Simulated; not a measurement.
# Hf2Si2Se2, r2SCAN: a self-consistent calculation at fixed positions

Program: an electronic-structure code (development build), plane waves with its own PAW datasets. The cell is strained, with displaced atoms. It was generated, and needn't be a real material.

## Input

Lengths are in Å, energies in eV and positions fractional. Keys for the starting density, mixing and convergence are left out.

```yaml
crystal:
  lattice:
    - [3.642802, 0.009261, 0.00649]
    - [0.009261, 3.637728, -0.010061]
    - [0.014874, -0.02306, 8.397085]
  atoms:
    - { symbol: Hf, position: [0.013917, 0.480448, 0.248765] }
    - { symbol: Hf, position: [0.497147, 0.022149, 0.740149] }
    - { symbol: Si, position: [0.966183, 0.039708, 0.014407] }
    - { symbol: Si, position: [0.48909, 0.548858, 0.988988] }
    - { symbol: Se, position: [0.066761, 0.447845, 0.561615] }
    - { symbol: Se, position: [0.370292, 0.920281, 0.395705] }
kpoints:
  mp_grid: { grid: [5, 5, 2], shift: [0.0, 0.0, 0.5] }
magnetization:
  spin_polarized: false
scf:
  occupations: { method: gaussian, width: 0.0127 }
  lower_state_search: "off"
hamiltonian:
  pseudopotentials: { kind: paw }
  xc: r2scan
basis:
  ecutwfc: 500
```

## Result

- Free energy: -43703.3234 eV per cell, -7283.8872 eV per atom (its zero depends on the PAW datasets)
- Energy extrapolated to zero smearing: -43703.3230 eV per cell
- Valence electrons: 92
- k-points at the start of the run: 25
- Spin: not polarised

Electrons near each atom are the smooth valence density's integral over a sphere (radii in Å: Hf 1.40, Si 1.40, Se 1.40). The spheres may overlap, only waves up to 11 Å⁻¹ are summed, and the values aren't ionic charges.

| Atom | Electrons |
|---|---|
| Hf 1 | 24.20 |
| Hf 2 | 23.85 |
| Si 3 | 3.57 |
| Si 4 | 3.53 |
| Se 5 | 15.35 |
| Se 6 | 15.45 |

Long-wave Fourier components of the smooth valence density, as its integral over the cell times exp(-iG·r), in electrons:

| h k l | d, Å | Re | Im |
|---|---|---|---|
| 0 0 1 | 8.397 | -20.4 | -3.64 |
| 0 0 2 | 4.199 | -24.5 | 0.49 |
| 1 0 0 | 3.643 | 2.71 | -15.6 |
| 0 1 0 | 3.638 | -0.92 | -3.08 |
| 1 0 1 | 3.346 | -6.94 | -17.0 |
| 0 1 -1 | 3.345 | -4.22 | -26.9 |
| 1 0 -1 | 3.337 | 2.42 | 39.6 |
| 0 1 1 | 3.331 | 5.92 | 25.3 |
| 0 0 3 | 2.799 | 4.02 | 0.22 |
| 0 1 -2 | 2.757 | 3.14 | -10.4 |
| 1 0 2 | 2.756 | 9.07 | -15.0 |
| 1 0 -2 | 2.747 | 0.47 | 9.01 |
| 0 1 2 | 2.742 | -12.0 | 16.8 |
| 1 1 0 | 2.581 | -42.0 | -7.41 |

This state isn't known to be the ground state.
